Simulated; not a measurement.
# Ni2La3N3B2, a composed functional: a self-consistent calculation at fixed positions

Program: an electronic-structure code (development build), plane waves with its own PAW datasets. The cell is strained, with displaced atoms. It was generated, and needn't be a real material.

## Input

Lengths are in Å, energies in eV and positions fractional. Keys for the starting density, mixing and convergence are left out.

```yaml
crystal:
  lattice:
    - [-0.033147, 3.681649, 0.008637]
    - [3.80636, -0.033147, -0.072122]
    - [2.08644, 1.800321, -10.352851]
  atoms:
    - { symbol: Ni, position: [0.248955, 0.685311, 0.509292] }
    - { symbol: Ni, position: [0.754487, 0.256357, 0.496363] }
    - { symbol: La, position: [0.603119, 0.576332, 0.752523] }
    - { symbol: La, position: [0.43048, 0.407972, 0.257424] }
    - { symbol: "N", position: [0.103736, 0.098262, 0.746459] }
    - { symbol: "N", position: [0.854065, 0.847926, 0.264165] }
    - { symbol: "N", position: [0.456201, 0.515104, 0.007272] }
    - { symbol: La, position: [0.037376, 0.978459, 0.001461] }
    - { symbol: B, position: [0.206848, 0.248062, 0.55332] }
    - { symbol: B, position: [0.818741, 0.78715, 0.431482] }
kpoints:
  mp_grid: { grid: [5, 5, 2], shift: [0.0, 0.5, 0.5] }
magnetization:
  spin_polarized: false
scf:
  occupations: { method: gaussian, width: 0.0142 }
  lower_state_search: "off"
hamiltonian:
  pseudopotentials: { kind: paw }
  xc: { exchange: { pbe: 0.67, rpw86: 0.33 }, correlation: pbe }
basis:
  ecutwfc: 420
```

## Result

- Free energy: -31980.3226 eV per cell, -3198.0323 eV per atom (its zero depends on the PAW datasets)
- Energy extrapolated to zero smearing: -31980.3222 eV per cell
- Valence electrons: 90
- k-points at the start of the run: 25
- Spin: not polarised

Electrons near each atom are the smooth valence density's integral over a sphere (radii in Å: Ni 1.38, La 1.40, N 1.02, B 1.15). The spheres may overlap, only waves up to 11 Å⁻¹ are summed, and the values aren't ionic charges.

| Atom | Electrons |
|---|---|
| Ni 1 | 18.63 |
| Ni 2 | 18.48 |
| La 3 | 8.28 |
| La 4 | 8.36 |
| N 5 | 4.70 |
| N 6 | 4.84 |
| N 7 | 4.77 |
| La 8 | 8.34 |
| B 9 | 3.62 |
| B 10 | 3.13 |

Long-wave Fourier components of the smooth valence density, as its integral over the cell times exp(-iG·r), in electrons:

| h k l | d, Å | Re | Im |
|---|---|---|---|
| 0 0 1 | 10.315 | -26.2 | 0.09 |
| 0 0 2 | 5.158 | 23.8 | 0.16 |
| 0 1 1 | 3.767 | 7.65 | 2.82 |
| 0 1 0 | 3.716 | -8.63 | 0.33 |
| 1 0 0 | 3.627 | -0.52 | -0.78 |
| 1 0 1 | 3.621 | 1.98 | -0.95 |
| 0 0 3 | 3.438 | -19.5 | 0.47 |
| 0 1 2 | 3.384 | -2.27 | -0.02 |
| 0 1 -1 | 3.276 | 6.12 | 1.88 |
| 1 0 -1 | 3.251 | -3.26 | -3.25 |
| 1 0 2 | 3.240 | -0.08 | -3.51 |
| 0 1 3 | 2.852 | 4.64 | 1.16 |
| 1 0 -2 | 2.753 | 6.78 | -3.30 |
| 0 1 -2 | 2.745 | -3.97 | -1.86 |

This state isn't known to be the ground state.
